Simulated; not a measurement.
# Ti2Ge2Dy2, PBE: a self-consistent calculation at fixed positions

Program: an electronic-structure code (development build), plane waves with its own PAW datasets. The cell matches entry 1526898 of the Crystallography Open Database, at 0.986 times its volume per atom.

## Input

Lengths are in Å, energies in eV and positions fractional. Keys for the starting density, mixing and convergence are left out.

```yaml
crystal:
  lattice:
    - [4.015333, 0.0, 0.0]
    - [0.0, 4.015333, 0.0]
    - [0.0, 0.0, 7.570803]
  atoms:
    - { symbol: Ti, position: [0.75, 0.25, 0.0] }
    - { symbol: Ti, position: [0.25, 0.75, 0.0] }
    - { symbol: Ge, position: [0.25, 0.25, 0.259] }
    - { symbol: Ge, position: [0.75, 0.75, 0.741] }
    - { symbol: Dy, position: [0.25, 0.25, 0.656] }
    - { symbol: Dy, position: [0.75, 0.75, 0.344] }
kpoints:
  mp_grid: { grid: [5, 5, 3], shift: [0.0, 0.0, 0.5] }
magnetization:
  spin_polarized: false
scf:
  occupations: { method: fermi_dirac, width: 0.0426 }
  lower_state_search: "off"
hamiltonian:
  pseudopotentials: { kind: paw }
  xc: pbe
basis:
  ecutwfc: 420
```

## Result

- Free energy: -34795.7428 eV per cell, -5799.2905 eV per atom (its zero depends on the PAW datasets)
- Energy extrapolated to zero smearing: -34795.5153 eV per cell
- Valence electrons: 92
- k-points at the start of the run: 12
- Spin: not polarised

Electrons near each atom are the smooth valence density's integral over a sphere (radii in Å: Ti 1.40, Ge 1.40, Dy 1.40). The spheres may overlap, only waves up to 11 Å⁻¹ are summed, and the values aren't ionic charges.

| Atom | Electrons |
|---|---|
| Ti 1 | 10.87 |
| Ti 2 | 10.87 |
| Ge 3 | 13.15 |
| Ge 4 | 13.15 |
| Dy 5 | 17.94 |
| Dy 6 | 17.94 |

Long-wave Fourier components of the smooth valence density, as its integral over the cell times exp(-iG·r), in electrons:

| h k l | d, Å | Re | Im |
|---|---|---|---|
| 0 0 1 | 7.571 | 0.08 | 0.00 |
| 0 0 2 | 3.785 | -15.9 | 0.00 |
| 0 1 1 | 3.547 | 2.24 | 0.00 |
| 0 1 -1 | 3.547 | -2.24 | 0.00 |
| 1 0 1 | 3.547 | 2.24 | 0.00 |
| 1 0 -1 | 3.547 | -2.24 | 0.00 |
| 1 1 0 | 2.839 | -29.3 | 0.00 |
| 1 -1 0 | 2.839 | 29.3 | 0.00 |
| 0 1 2 | 2.754 | -19.8 | 0.00 |
| 0 1 -2 | 2.754 | 19.8 | 0.00 |
| 1 0 2 | 2.754 | -19.8 | 0.00 |
| 1 0 -2 | 2.754 | 19.8 | 0.00 |
| 1 1 1 | 2.659 | 26.9 | 0.00 |
| 1 1 -1 | 2.659 | 26.9 | 0.00 |

This state isn't known to be the ground state.
